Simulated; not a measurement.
# P8Ta2, r2SCAN: a self-consistent calculation at fixed positions

Program: an electronic-structure code (development build), plane waves with its own PAW datasets. The cell is a known structure type with other elements put in, then strained and with its atoms displaced. It was generated, and needn't be a real material.

## Input

Lengths are in Å, energies in eV and positions fractional. Keys for the starting density, mixing and convergence are left out.

```yaml
crystal:
  lattice:
    - [5.563744, -0.093934, -0.003305]
    - [2.880084, -5.67653, 0.04165]
    - [2.219206, 0.005852, -5.697603]
  atoms:
    - { symbol: P, position: [0.499836, 0.574996, 0.772422] }
    - { symbol: P, position: [0.980616, 0.553034, 0.686459] }
    - { symbol: P, position: [0.510698, 0.458416, 0.187482] }
    - { symbol: P, position: [0.049664, 0.433119, 0.345932] }
    - { symbol: Ta, position: [0.040229, 0.876323, 0.782608] }
    - { symbol: Ta, position: [0.936421, 0.126728, 0.216859] }
    - { symbol: P, position: [0.36808, 0.820207, 0.323545] }
    - { symbol: P, position: [0.819697, 0.828372, 0.174356] }
    - { symbol: P, position: [0.605964, 0.185955, 0.711313] }
    - { symbol: P, position: [0.162544, 0.197669, 0.835627] }
kpoints:
  mp_grid: { grid: [4, 3, 3], shift: [0.5, 0.0, 0.0] }
magnetization:
  spin_polarized: false
scf:
  occupations: { method: gaussian, width: 0.033 }
  lower_state_search: "off"
hamiltonian:
  pseudopotentials: { kind: paw }
  xc: r2scan
basis:
  ecutwfc: 500
```

## Result

- Free energy: -25963.4256 eV per cell, -2596.3426 eV per atom (its zero depends on the PAW datasets)
- Energy extrapolated to zero smearing: -25963.4246 eV per cell
- Valence electrons: 66
- k-points at the start of the run: 18
- Spin: not polarised

Electrons near each atom are the smooth valence density's integral over a sphere (radii in Å: P 1.39, Ta 1.40). The spheres may overlap, only waves up to 11 Å⁻¹ are summed, and the values aren't ionic charges.

| Atom | Electrons |
|---|---|
| P 1 | 4.63 |
| P 2 | 4.90 |
| P 3 | 4.69 |
| P 4 | 4.62 |
| Ta 5 | 11.62 |
| Ta 6 | 11.56 |
| P 7 | 4.68 |
| P 8 | 4.90 |
| P 9 | 4.68 |
| P 10 | 5.03 |

Long-wave Fourier components of the smooth valence density, as its integral over the cell times exp(-iG·r), in electrons:

| h k l | d, Å | Re | Im |
|---|---|---|---|
| 0 0 1 | 5.696 | 3.90 | 0.77 |
| 0 1 0 | 5.627 | 7.21 | 0.01 |
| 1 1 0 | 4.774 | 15.1 | 0.89 |
| 1 0 0 | 4.640 | 16.2 | 0.74 |
| 1 1 1 | 4.449 | -2.87 | -0.51 |
| 1 0 1 | 4.379 | 7.92 | 1.59 |
| 0 1 -1 | 4.034 | 10.5 | 0.01 |
| 0 1 1 | 3.973 | -2.68 | -1.14 |
| 1 1 -1 | 3.180 | 10.0 | 1.22 |
| 1 0 -1 | 3.125 | -2.42 | 0.48 |
| 1 2 0 | 3.094 | 4.69 | 1.47 |
| 1 2 1 | 2.987 | -17.7 | 0.08 |
| 1 -1 0 | 2.986 | 6.24 | 1.21 |
| 1 -1 1 | 2.924 | 18.3 | 0.41 |

This state isn't known to be the ground state.
